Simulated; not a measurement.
# Au2Lu2, a composed functional: a self-consistent calculation at fixed positions

Program: an electronic-structure code (development build), plane waves with its own PAW datasets. The cell is strained, with displaced atoms. It was generated, and needn't be a real material.

## Input

Lengths are in Å, energies in eV and positions fractional. Keys for the starting density, mixing and convergence are left out.

```yaml
crystal:
  lattice:
    - [7.06476, -0.017546, -0.003567]
    - [-0.008773, 3.525968, 0.004884]
    - [-0.001783, 0.004884, 3.517777]
  atoms:
    - { symbol: Au, position: [0.980526, 0.995522, 0.063341] }
    - { symbol: Au, position: [0.503327, 0.932754, 0.901164] }
    - { symbol: Lu, position: [0.256233, 0.506, 0.560712] }
    - { symbol: Lu, position: [0.778804, 0.530485, 0.459385] }
kpoints:
  mp_grid: { grid: [3, 5, 5], shift: [0.5, 0.5, 0.5] }
magnetization:
  spin_polarized: false
scf:
  occupations: { method: fermi_dirac }
  lower_state_search: "off"
hamiltonian:
  pseudopotentials: { kind: paw }
  xc: { exchange: rpw86, correlation: lyp }
basis:
  ecutwfc: 420
```

## Result

- Free energy: -56014.6042 eV per cell, -14003.6510 eV per atom (its zero depends on the PAW datasets)
- Energy extrapolated to zero smearing: -56014.5641 eV per cell
- Valence electrons: 88
- k-points at the start of the run: 38
- Spin: not polarised

Electrons near each atom are the smooth valence density's integral over a sphere (radii in Å: Au 1.40, Lu 1.40). The spheres may overlap, only waves up to 11 Å⁻¹ are summed, and the values aren't ionic charges.

| Atom | Electrons |
|---|---|
| Au 1 | 18.07 |
| Au 2 | 17.99 |
| Lu 3 | 22.95 |
| Lu 4 | 23.05 |

Long-wave Fourier components of the smooth valence density, as its integral over the cell times exp(-iG·r), in electrons:

| h k l | d, Å | Re | Im |
|---|---|---|---|
| 1 0 0 | 7.065 | 3.11 | 2.13 |
| 2 0 0 | 3.532 | -9.87 | 10.8 |
| 0 1 0 | 3.526 | -11.6 | 10.2 |
| 0 0 1 | 3.518 | -12.4 | 4.83 |
| 1 -1 0 | 3.161 | 1.33 | 6.41 |
| 1 0 -1 | 3.150 | -12.6 | 14.1 |
| 1 1 0 | 3.149 | -4.23 | -1.83 |
| 1 0 1 | 3.148 | 10.2 | -11.8 |
| 2 -1 0 | 2.502 | 48.3 | -5.44 |
| 2 0 -1 | 2.494 | 42.2 | -4.36 |
| 0 1 1 | 2.494 | 42.8 | -0.38 |
| 2 0 1 | 2.491 | 46.2 | -4.52 |
| 2 1 0 | 2.489 | 46.1 | -3.52 |
| 0 1 -1 | 2.487 | 46.1 | 0.66 |

This state isn't known to be the ground state.
